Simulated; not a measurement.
# Mg2H2Cr8, a composed functional: a self-consistent calculation at fixed positions

Program: an electronic-structure code (development build), plane waves with its own PAW datasets. The cell is a known structure type with other elements put in, at an estimated volume. It was generated, and needn't be a real material.

## Input

Lengths are in Å, energies in eV and positions fractional. Keys for the starting density, mixing and convergence are left out.

```yaml
crystal:
  lattice:
    - [4.878325, 0.0, 0.0]
    - [0.0, 5.905319, 0.0]
    - [-0.083259, 0.0, 5.129203]
  atoms:
    - { symbol: Mg, position: [0.5, 0.675, 0.25] }
    - { symbol: Mg, position: [0.5, 0.325, 0.75] }
    - { symbol: H, position: [0.0, 0.1818, 0.25] }
    - { symbol: H, position: [0.0, 0.8182, 0.75] }
    - { symbol: Cr, position: [0.22, 0.106, 0.935] }
    - { symbol: Cr, position: [0.78, 0.106, 0.565] }
    - { symbol: Cr, position: [0.78, 0.894, 0.065] }
    - { symbol: Cr, position: [0.22, 0.894, 0.435] }
    - { symbol: Cr, position: [0.255, 0.377, 0.401] }
    - { symbol: Cr, position: [0.745, 0.377, 0.099] }
    - { symbol: Cr, position: [0.745, 0.623, 0.599] }
    - { symbol: Cr, position: [0.255, 0.623, 0.901] }
kpoints:
  mp_grid: { grid: [4, 3, 4], shift: [0.0, 0.0, 0.5] }
magnetization:
  spin_polarized: false
scf:
  occupations: { method: fermi_dirac }
  lower_state_search: "off"
hamiltonian:
  pseudopotentials: { kind: paw }
  xc: { exchange: r2scan, correlation: pbesol }
basis:
  ecutwfc: 500
```

## Result

- Free energy: -30957.0207 eV per cell, -2579.7517 eV per atom (its zero depends on the PAW datasets)
- Energy extrapolated to zero smearing: -30956.7476 eV per cell
- Valence electrons: 134
- k-points at the start of the run: 16
- Spin: not polarised

Electrons near each atom are the smooth valence density's integral over a sphere (radii in Å: Mg 1.40, H 0.66, Cr 1.40). The spheres may overlap, only waves up to 11 Å⁻¹ are summed, and the values aren't ionic charges.

| Atom | Electrons |
|---|---|
| Mg 1 | 10.74 |
| Mg 2 | 10.74 |
| H 3 | 0.70 |
| H 4 | 0.70 |
| Cr 5 | 13.29 |
| Cr 6 | 13.29 |
| Cr 7 | 13.29 |
| Cr 8 | 13.29 |
| Cr 9 | 13.40 |
| Cr 10 | 13.40 |
| Cr 11 | 13.40 |
| Cr 12 | 13.40 |

Long-wave Fourier components of the smooth valence density, as its integral over the cell times exp(-iG·r), in electrons:

| h k l | d, Å | Re | Im |
|---|---|---|---|
| 0 1 0 | 5.905 | -4.00 | 0.00 |
| 1 0 0 | 4.878 | -8.20 | 0.00 |
| 0 1 1 | 3.872 | 5.88 | 0.00 |
| 0 1 -1 | 3.872 | -5.88 | 0.00 |
| 1 1 0 | 3.761 | 15.0 | 0.00 |
| 1 -1 0 | 3.761 | 15.0 | 0.00 |
| 1 1 -1 | 3.051 | 12.1 | 0.00 |
| 1 -1 -1 | 3.051 | -12.1 | 0.00 |
| 1 1 1 | 3.015 | -11.2 | 0.00 |
| 1 -1 1 | 3.015 | 11.2 | 0.00 |
| 0 2 0 | 2.953 | 0.59 | 0.00 |
| 0 0 2 | 2.565 | 19.1 | 0.00 |
| 0 2 1 | 2.559 | 20.7 | 0.00 |
| 0 2 -1 | 2.559 | -20.7 | 0.00 |

This state isn't known to be the ground state.
